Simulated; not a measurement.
# K2S2O6, r2SCAN: a self-consistent calculation at fixed positions

Program: an electronic-structure code (development build), plane waves with its own PAW datasets. The cell is a crystal's, with a point defect. It was generated, and needn't be a real material.

## Input

Lengths are in Å, energies in eV and positions fractional. Keys for the starting density, mixing and convergence are left out.

```yaml
crystal:
  lattice:
    - [5.616262, -0.004293, 0.016605]
    - [-2.811848, 4.723106, 0.018289]
    - [0.020887, -3.113264, 6.23097]
  atoms:
    - { symbol: K, position: [0.795036, 0.619897, 0.434893] }
    - { symbol: K, position: [0.213388, 0.405455, 0.594214] }
    - { symbol: S, position: [0.62268, 0.218672, 0.854962] }
    - { symbol: S, position: [0.395582, 0.744247, 0.119894] }
    - { symbol: O, position: [0.741909, 0.022264, 0.757726] }
    - { symbol: O, position: [0.739373, 0.495897, 0.759191] }
    - { symbol: O, position: [0.267876, 0.019113, 0.767581] }
    - { symbol: O, position: [0.255373, 0.991437, 0.260929] }
    - { symbol: O, position: [0.72266, 0.958308, 0.254751] }
    - { symbol: O, position: [0.262348, 0.496193, 0.254363] }
kpoints:
  mp_grid: { grid: [4, 4, 3], shift: [0.5, 0.5, 0.5] }
magnetization:
  spin_polarized: false
scf:
  occupations: { method: fermi_dirac }
  lower_state_search: "off"
hamiltonian:
  pseudopotentials: { kind: paw }
  xc: r2scan
total_charge: -1
basis:
  ecutwfc: 500
```

## Result

- Free energy: -8299.3076 eV per cell, -829.9308 eV per atom (its zero depends on the PAW datasets)
- Energy extrapolated to zero smearing: -8299.1975 eV per cell
- Valence electrons: 67
- k-points at the start of the run: 24
- Spin: not polarised

Electrons near each atom are the smooth valence density's integral over a sphere (radii in Å: K 1.40, S 1.32, O 0.95). The spheres may overlap, only waves up to 11 Å⁻¹ are summed, and the values aren't ionic charges.

| Atom | Electrons |
|---|---|
| K 1 | 7.88 |
| K 2 | 7.88 |
| S 3 | 7.14 |
| S 4 | 6.10 |
| O 5 | 5.89 |
| O 6 | 5.65 |
| O 7 | 5.67 |
| O 8 | 5.50 |
| O 9 | 5.73 |
| O 10 | 5.56 |

Long-wave Fourier components of the smooth valence density, as its integral over the cell times exp(-iG·r), in electrons:

| h k l | d, Å | Re | Im |
|---|---|---|---|
| 0 0 1 | 6.248 | -6.27 | 1.63 |
| 1 0 0 | 4.683 | -5.19 | 0.19 |
| 1 -1 0 | 4.678 | -0.15 | 1.00 |
| 0 1 -1 | 4.566 | -2.91 | -0.36 |
| 1 -1 1 | 4.293 | 0.71 | -1.50 |
| 1 0 -1 | 4.270 | 1.63 | -0.47 |
| 0 1 0 | 4.235 | 0.82 | 0.90 |
| 1 0 1 | 3.379 | -12.3 | 0.11 |
| 1 -1 -1 | 3.364 | -13.9 | 2.15 |
| 0 1 -2 | 3.308 | -13.2 | -1.28 |
| 0 0 2 | 3.124 | -22.0 | 2.07 |
| 1 -1 2 | 2.961 | 14.4 | -1.49 |
| 0 1 1 | 2.952 | 15.7 | -1.13 |
| 1 0 -2 | 2.945 | 13.9 | 1.03 |

This state isn't known to be the ground state.
